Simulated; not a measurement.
# Ni12Zn4, r2SCAN: a self-consistent calculation at fixed positions

Program: an electronic-structure code (development build), plane waves with its own PAW datasets. The cell is a known structure type with other elements put in, at an estimated volume. It was generated, and needn't be a real material.

## Input

Lengths are in Å, energies in eV and positions fractional. Keys for the starting density, mixing and convergence are left out.

```yaml
crystal:
  lattice:
    - [0.0, 4.936304, 0.0]
    - [7.358053, -2.468152, 0.0]
    - [0.0, 0.0, -4.944258]
  atoms:
    - { symbol: Ni, position: [0.119, 0.238, 0.0] }
    - { symbol: Ni, position: [0.381, 0.762, 0.5] }
    - { symbol: Ni, position: [0.881, 0.762, 0.0] }
    - { symbol: Ni, position: [0.619, 0.238, 0.5] }
    - { symbol: Zn, position: [0.367, 0.734, 0.0] }
    - { symbol: Zn, position: [0.133, 0.266, 0.5] }
    - { symbol: Zn, position: [0.633, 0.266, 0.0] }
    - { symbol: Zn, position: [0.867, 0.734, 0.5] }
    - { symbol: Ni, position: [0.5, 0.5, 0.75] }
    - { symbol: Ni, position: [0.0, 0.5, 0.25] }
    - { symbol: Ni, position: [0.5, 0.5, 0.25] }
    - { symbol: Ni, position: [0.0, 0.5, 0.75] }
    - { symbol: Ni, position: [0.19, 0.0, 0.69] }
    - { symbol: Ni, position: [0.31, 0.0, 0.19] }
    - { symbol: Ni, position: [0.81, 0.0, 0.31] }
    - { symbol: Ni, position: [0.69, 0.0, 0.81] }
kpoints:
  mp_grid: { grid: [4, 3, 4], shift: [0.0, 0.5, 0.0] }
magnetization:
  spin_polarized: false
scf:
  occupations: { method: fermi_dirac }
  lower_state_search: "off"
hamiltonian:
  pseudopotentials: { kind: paw }
  xc: r2scan
basis:
  ecutwfc: 500
```

## Result

- Free energy: -83446.6849 eV per cell, -5215.4178 eV per atom (its zero depends on the PAW datasets)
- Energy extrapolated to zero smearing: -83446.3698 eV per cell
- Valence electrons: 264
- k-points at the start of the run: 21
- Spin: not polarised

Electrons near each atom are the smooth valence density's integral over a sphere (radii in Å: Ni 1.38, Zn 1.40). The spheres may overlap, only waves up to 11 Å⁻¹ are summed, and the values aren't ionic charges.

| Atom | Electrons |
|---|---|
| Ni 1 | 17.86 |
| Ni 2 | 17.86 |
| Ni 3 | 17.86 |
| Ni 4 | 17.86 |
| Zn 5 | 11.86 |
| Zn 6 | 11.86 |
| Zn 7 | 11.86 |
| Zn 8 | 11.86 |
| Ni 9 | 18.02 |
| Ni 10 | 18.02 |
| Ni 11 | 18.02 |
| Ni 12 | 18.02 |
| Ni 13 | 17.87 |
| Ni 14 | 17.87 |
| Ni 15 | 17.87 |
| Ni 16 | 17.87 |

Long-wave Fourier components of the smooth valence density, as its integral over the cell times exp(-iG·r), in electrons:

| h k l | d, Å | Re | Im |
|---|---|---|---|
| 0 1 0 | 7.358 | 0.66 | 0.00 |
| 0 2 0 | 3.679 | 23.5 | 0.00 |
| 1 0 1 | 3.399 | 10.3 | 0.00 |
| 1 0 -1 | 3.399 | 10.3 | 0.00 |
| 1 -1 1 | 3.399 | 10.3 | 0.00 |
| 1 -1 -1 | 3.399 | 10.3 | 0.00 |
| 1 1 1 | 2.845 | -13.9 | 0.00 |
| 1 1 -1 | 2.845 | -13.9 | 0.00 |
| 1 -2 1 | 2.845 | -13.9 | 0.00 |
| 1 -2 -1 | 2.845 | -13.9 | 0.00 |
| 0 0 2 | 2.472 | -5.68 | 0.00 |
| 2 -1 0 | 2.468 | -5.68 | 0.00 |
| 0 3 0 | 2.453 | -2.18 | 0.00 |
| 0 1 2 | 2.343 | 13.5 | 0.00 |

This state isn't known to be the ground state.
